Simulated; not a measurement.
# Cs3Cl9Mn3, PBEsol: a self-consistent calculation at fixed positions

Program: an electronic-structure code (development build), plane waves with its own PAW datasets. The cell is a slab in vacuum. It was generated, and needn't be a real material.

## Input

Lengths are in Å, energies in eV and positions fractional. Keys for the starting density, mixing and convergence are left out.

```yaml
crystal:
  lattice:
    - [7.303707, 0.0, 0.0]
    - [-3.622637, 9.312567, 0.0]
    - [0.0, 0.0, 23.02832975]
  atoms:
    - { symbol: Cs, position: [0.46244, 0.636547, 0.50035157] }
    - { symbol: Cs, position: [0.809614, 0.333762, 0.37032475] }
    - { symbol: Cl, position: [0.639043, 0.540568, 0.63088943] }
    - { symbol: Cl, position: [0.122192, 0.515193, 0.62423174] }
    - { symbol: Cl, position: [0.93671, 0.605445, 0.49504913] }
    - { symbol: Cl, position: [0.011798, 0.258419, 0.51117182] }
    - { symbol: Cl, position: [0.325108, 0.312965, 0.36911057] }
    - { symbol: Cl, position: [0.51929, 0.252559, 0.51690199] }
    - { symbol: Cs, position: [0.093011, 0.958153, 0.43135683] }
    - { symbol: Mn, position: [0.595814, 0.023194, 0.53566239] }
    - { symbol: Mn, position: [0.018969, 0.753376, 0.60155642] }
    - { symbol: Mn, position: [0.787443, 0.390762, 0.57953621] }
    - { symbol: Cl, position: [0.878104, 0.908428, 0.57833705] }
    - { symbol: Cl, position: [0.613206, 0.954468, 0.45568081] }
    - { symbol: Cl, position: [0.311517, 0.861871, 0.57700806] }
  symmetry: { detect: false, time_reversal: true }
kpoints:
  mp_grid: { grid: [3, 2, 1], shift: [0.0, 0.0, 0.0] }
magnetization:
  spin_polarized: true
scf:
  occupations: { method: gaussian, width: 0.0409 }
  lower_state_search: "off"
hamiltonian:
  pseudopotentials: { kind: paw }
  xc: pbesol
efield:
  axis: 3
  dipole_correction: true
basis:
  ecutwfc: 420
```

## Result

- Free energy: -37927.3191 eV per cell, -2528.4879 eV per atom (its zero depends on the PAW datasets)
- Energy extrapolated to zero smearing: -37927.3191 eV per cell
- Valence electrons: 135
- k-points at the start of the run: 4
- Spin: collinear
- Total spin moment of the cell: about 5.0 μB

Electrons near each atom are the smooth valence density's integral over a sphere (radii in Å: Cs 1.40, Cl 1.28, Mn 1.40). The spheres may overlap, only waves up to 11 Å⁻¹ are summed, and the values aren't ionic charges. The spin moments are the program's own, from other spheres that don't overlap.

| Atom | Electrons | Spin moment, μB |
|---|---|---|
| Cs 1 | 6.69 | 0.00 |
| Cs 2 | 6.67 | 0.00 |
| Cl 3 | 6.16 | 0.07 |
| Cl 4 | 6.15 | 0.06 |
| Cl 5 | 6.16 | 0.07 |
| Cl 6 | 6.12 | 0.01 |
| Cl 7 | 6.15 | 0.00 |
| Cl 8 | 6.18 | -0.01 |
| Cs 9 | 6.67 | 0.00 |
| Mn 10 | 14.37 | -3.66 |
| Mn 11 | 14.21 | 3.85 |
| Mn 12 | 13.79 | 4.26 |
| Cl 13 | 6.25 | 0.05 |
| Cl 14 | 6.44 | -0.09 |
| Cl 15 | 6.40 | 0.02 |

Long-wave Fourier components of the smooth valence density, as its integral over the cell times exp(-iG·r), in electrons:

| h k l | d, Å | Re | Im |
|---|---|---|---|
| 0 0 1 | 23.028 | -116 | 19.8 |
| 0 0 2 | 11.514 | 70.5 | -34.1 |
| 0 1 0 | 9.313 | -3.54 | 1.47 |
| 0 1 1 | 8.633 | -17.5 | -8.72 |
| 0 1 -1 | 8.633 | 14.6 | 4.65 |
| 0 0 3 | 7.676 | -20.9 | 38.9 |
| 0 1 2 | 7.241 | 33.6 | 12.0 |
| 0 1 -2 | 7.241 | -9.24 | -7.18 |
| 1 0 0 | 6.807 | 7.84 | 20.1 |
| 1 -1 0 | 6.792 | -23.2 | -16.7 |
| 1 0 1 | 6.528 | -11.6 | -11.3 |
| 1 0 -1 | 6.528 | 2.24 | -25.6 |
| 1 -1 1 | 6.515 | 30.7 | 3.42 |
| 1 -1 -1 | 6.515 | 12.8 | 21.2 |

This state isn't known to be the ground state.
